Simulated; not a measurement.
# NaScO2, PBE: a self-consistent calculation at fixed positions

Program: an electronic-structure code (development build), plane waves with its own PAW datasets. The cell matches entry 1537430 of the Crystallography Open Database, at 1.022 times its volume per atom.

## Input

Lengths are in Å, energies in eV and positions fractional. Keys for the starting density, mixing and convergence are left out.

```yaml
crystal:
  lattice:
    - [3.188735, 0.0, 0.0]
    - [-1.594368, 2.761529, 0.0]
    - [0.0, -1.841016, 5.462275]
  atoms:
    - { symbol: Na, position: [0.5, 0.0, 0.5] }
    - { symbol: Sc, position: [0.0, 0.0, 0.0] }
    - { symbol: O, position: [0.262, 0.524, 0.786] }
    - { symbol: O, position: [0.738, 0.476, 0.214] }
kpoints:
  mp_grid: { grid: [7, 7, 4], shift: [0.0, 0.5, 0.0] }
magnetization:
  spin_polarized: false
scf:
  occupations: { method: fermi_dirac }
  lower_state_search: "off"
hamiltonian:
  pseudopotentials: { kind: paw }
  xc: pbe
basis:
  ecutwfc: 420
```

## Result

- Free energy: -4763.4666 eV per cell, -1190.8666 eV per atom (its zero depends on the PAW datasets)
- Energy extrapolated to zero smearing: -4763.4666 eV per cell
- Valence electrons: 32
- k-points at the start of the run: 60
- Spin: not polarised

Electrons near each atom are the smooth valence density's integral over a sphere (radii in Å: Na 1.40, Sc 1.40, O 0.95). The spheres may overlap, only waves up to 11 Å⁻¹ are summed, and the values aren't ionic charges.

| Atom | Electrons |
|---|---|
| Na 1 | 8.47 |
| Sc 2 | 9.87 |
| O 3 | 5.69 |
| O 4 | 5.69 |

Long-wave Fourier components of the smooth valence density, as its integral over the cell times exp(-iG·r), in electrons:

| h k l | d, Å | Re | Im |
|---|---|---|---|
| 0 0 1 | 5.462 | 3.44 | 0.00 |
| 0 0 2 | 2.731 | 4.57 | 0.00 |
| 0 1 -1 | 2.723 | -1.29 | 0.00 |
| 1 0 0 | 2.723 | -1.29 | 0.00 |
| 1 -1 0 | 2.723 | -1.29 | 0.00 |
| 0 1 0 | 2.617 | 3.72 | 0.00 |
| 1 0 -1 | 2.617 | 3.72 | 0.00 |
| 1 -1 1 | 2.617 | 3.72 | 0.00 |
| 1 0 1 | 2.290 | 17.6 | 0.00 |
| 1 -1 -1 | 2.290 | 17.6 | 0.00 |
| 0 1 -2 | 2.290 | 17.6 | 0.00 |
| 0 1 1 | 2.112 | -3.56 | 0.00 |
| 1 0 -2 | 2.112 | -3.56 | 0.00 |
| 1 -1 2 | 2.112 | -3.56 | 0.00 |

This state isn't known to be the ground state.
